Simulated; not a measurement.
# Cs2AgCl6, r2SCAN: a self-consistent calculation at fixed positions

Program: an electronic-structure code (development build), plane waves with its own PAW datasets. The cell is a known structure type with other elements put in, then strained and with its atoms displaced. It was generated, and needn't be a real material.

## Input

Lengths are in Å, energies in eV and positions fractional. Keys for the starting density, mixing and convergence are left out.

```yaml
crystal:
  lattice:
    - [-0.005181, 5.128182, 5.119025]
    - [5.148795, -0.010183, 5.124026]
    - [5.127983, 5.112372, 0.010629]
  atoms:
    - { symbol: Cs, position: [0.251123, 0.224726, 0.262736] }
    - { symbol: Cs, position: [0.746032, 0.764083, 0.742656] }
    - { symbol: Ag, position: [0.999185, 0.990833, 0.988863] }
    - { symbol: Cl, position: [0.238212, 0.753695, 0.219865] }
    - { symbol: Cl, position: [0.2297, 0.76521, 0.769823] }
    - { symbol: Cl, position: [0.778279, 0.245634, 0.762957] }
    - { symbol: Cl, position: [0.786029, 0.236869, 0.206171] }
    - { symbol: Cl, position: [0.227988, 0.243933, 0.747974] }
    - { symbol: Cl, position: [0.763648, 0.777822, 0.249155] }
kpoints:
  mp_grid: { grid: [3, 3, 3], shift: [0.0, 0.5, 0.5] }
magnetization:
  spin_polarized: false
scf:
  occupations: { method: gaussian, width: 0.1061 }
  lower_state_search: "off"
hamiltonian:
  pseudopotentials: { kind: paw }
  xc: r2scan
basis:
  ecutwfc: 500
```

## Result

- Free energy: -25487.4733 eV per cell, -2831.9415 eV per atom (its zero depends on the PAW datasets)
- Energy extrapolated to zero smearing: -25487.4583 eV per cell
- Valence electrons: 79
- k-points at the start of the run: 14
- Spin: not polarised

Electrons near each atom are the smooth valence density's integral over a sphere (radii in Å: Cs 1.40, Ag 1.40, Cl 1.28). The spheres may overlap, only waves up to 11 Å⁻¹ are summed, and the values aren't ionic charges.

| Atom | Electrons |
|---|---|
| Cs 1 | 6.68 |
| Cs 2 | 6.68 |
| Ag 3 | 18.34 |
| Cl 4 | 6.17 |
| Cl 5 | 6.21 |
| Cl 6 | 6.21 |
| Cl 7 | 6.17 |
| Cl 8 | 6.15 |
| Cl 9 | 6.21 |

Long-wave Fourier components of the smooth valence density, as its integral over the cell times exp(-iG·r), in electrons:

| h k l | d, Å | Re | Im |
|---|---|---|---|
| 0 1 0 | 5.934 | 20.9 | 0.90 |
| 1 0 0 | 5.927 | 21.4 | -0.09 |
| 1 1 1 | 5.919 | 22.7 | 2.09 |
| 0 0 1 | 5.903 | 19.7 | 1.43 |
| 0 1 1 | 5.141 | 15.6 | 1.07 |
| 1 0 1 | 5.125 | 15.6 | 1.96 |
| 1 1 0 | 5.116 | 15.5 | -0.21 |
| 1 -1 0 | 3.639 | 13.7 | 0.70 |
| 1 2 1 | 3.632 | 13.5 | 3.95 |
| 2 1 1 | 3.623 | 14.2 | 2.41 |
| 1 0 -1 | 3.621 | 13.9 | -0.75 |
| 1 1 2 | 3.620 | 13.9 | 1.43 |
| 0 1 -1 | 3.619 | 13.2 | 0.67 |
| 0 2 1 | 3.104 | 9.57 | 1.87 |

This state isn't known to be the ground state.
